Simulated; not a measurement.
# Cu2K2F8, LDA: a self-consistent calculation at fixed positions

Program: an electronic-structure code (development build), plane waves with its own PAW datasets. The cell is a known structure type with other elements put in, then strained and with its atoms displaced. It was generated, and needn't be a real material.

## Input

Lengths are in Å, energies in eV and positions fractional. Keys for the starting density, mixing and convergence are left out.

```yaml
crystal:
  lattice:
    - [0.090124, 5.715464, 0.123352]
    - [5.613826, 0.090124, 0.062739]
    - [2.789992, 2.780929, -5.444687]
  atoms:
    - { symbol: Cu, position: [0.502206, 0.998137, 0.00212] }
    - { symbol: Cu, position: [0.009066, 0.502801, 0.995479] }
    - { symbol: K, position: [0.245043, 0.252145, 0.503481] }
    - { symbol: K, position: [0.736096, 0.744494, 0.515429] }
    - { symbol: F, position: [0.757525, 0.283426, 0.778993] }
    - { symbol: F, position: [0.27314, 0.447013, 0.77328] }
    - { symbol: F, position: [0.45939, 0.956056, 0.766391] }
    - { symbol: F, position: [0.936347, 0.775262, 0.770562] }
    - { symbol: F, position: [0.717271, 0.56087, 0.228993] }
    - { symbol: F, position: [0.224192, 0.715071, 0.23777] }
    - { symbol: F, position: [0.045122, 0.226499, 0.23301] }
    - { symbol: F, position: [0.552592, 0.042194, 0.217618] }
kpoints:
  mp_grid: { grid: [4, 4, 3], shift: [0.5, 0.0, 0.5] }
magnetization:
  spin_polarized: false
scf:
  occupations: { method: fermi_dirac }
  lower_state_search: "off"
hamiltonian:
  pseudopotentials: { kind: paw }
  xc: lda
basis:
  ecutwfc: 420
```

## Result

- Free energy: -22453.7737 eV per cell, -1871.1478 eV per atom (its zero depends on the PAW datasets)
- Energy extrapolated to zero smearing: -22453.7663 eV per cell
- Valence electrons: 112
- k-points at the start of the run: 24
- Spin: not polarised

Electrons near each atom are the smooth valence density's integral over a sphere (radii in Å: Cu 1.40, K 1.40, F 0.96). The spheres may overlap, only waves up to 11 Å⁻¹ are summed, and the values aren't ionic charges.

| Atom | Electrons |
|---|---|
| Cu 1 | 19.78 |
| Cu 2 | 19.54 |
| K 3 | 7.86 |
| K 4 | 7.89 |
| F 5 | 6.62 |
| F 6 | 6.65 |
| F 7 | 6.65 |
| F 8 | 6.63 |
| F 9 | 6.60 |
| F 10 | 6.60 |
| F 11 | 6.64 |
| F 12 | 6.70 |

Long-wave Fourier components of the smooth valence density, as its integral over the cell times exp(-iG·r), in electrons:

| h k l | d, Å | Re | Im |
|---|---|---|---|
| 0 0 1 | 5.533 | 26.7 | 1.09 |
| 1 0 0 | 5.165 | -1.54 | 0.46 |
| 0 1 0 | 5.048 | -0.78 | 0.86 |
| 1 0 1 | 4.987 | -1.50 | 0.07 |
| 0 1 1 | 4.962 | 0.82 | -0.72 |
| 1 1 1 | 4.066 | -33.4 | 0.74 |
| 1 -1 0 | 3.941 | -31.4 | 2.20 |
| 1 1 0 | 3.351 | -43.9 | 1.23 |
| 1 -1 -1 | 3.232 | -43.5 | -0.11 |
| 1 1 2 | 3.206 | -40.1 | 2.35 |
| 1 -1 1 | 3.188 | -39.9 | 0.96 |
| 1 0 -1 | 3.161 | 0.73 | 0.44 |
| 0 1 -1 | 3.113 | -0.03 | 0.37 |
| 0 1 2 | 3.052 | 1.36 | -2.84 |

This state isn't known to be the ground state.
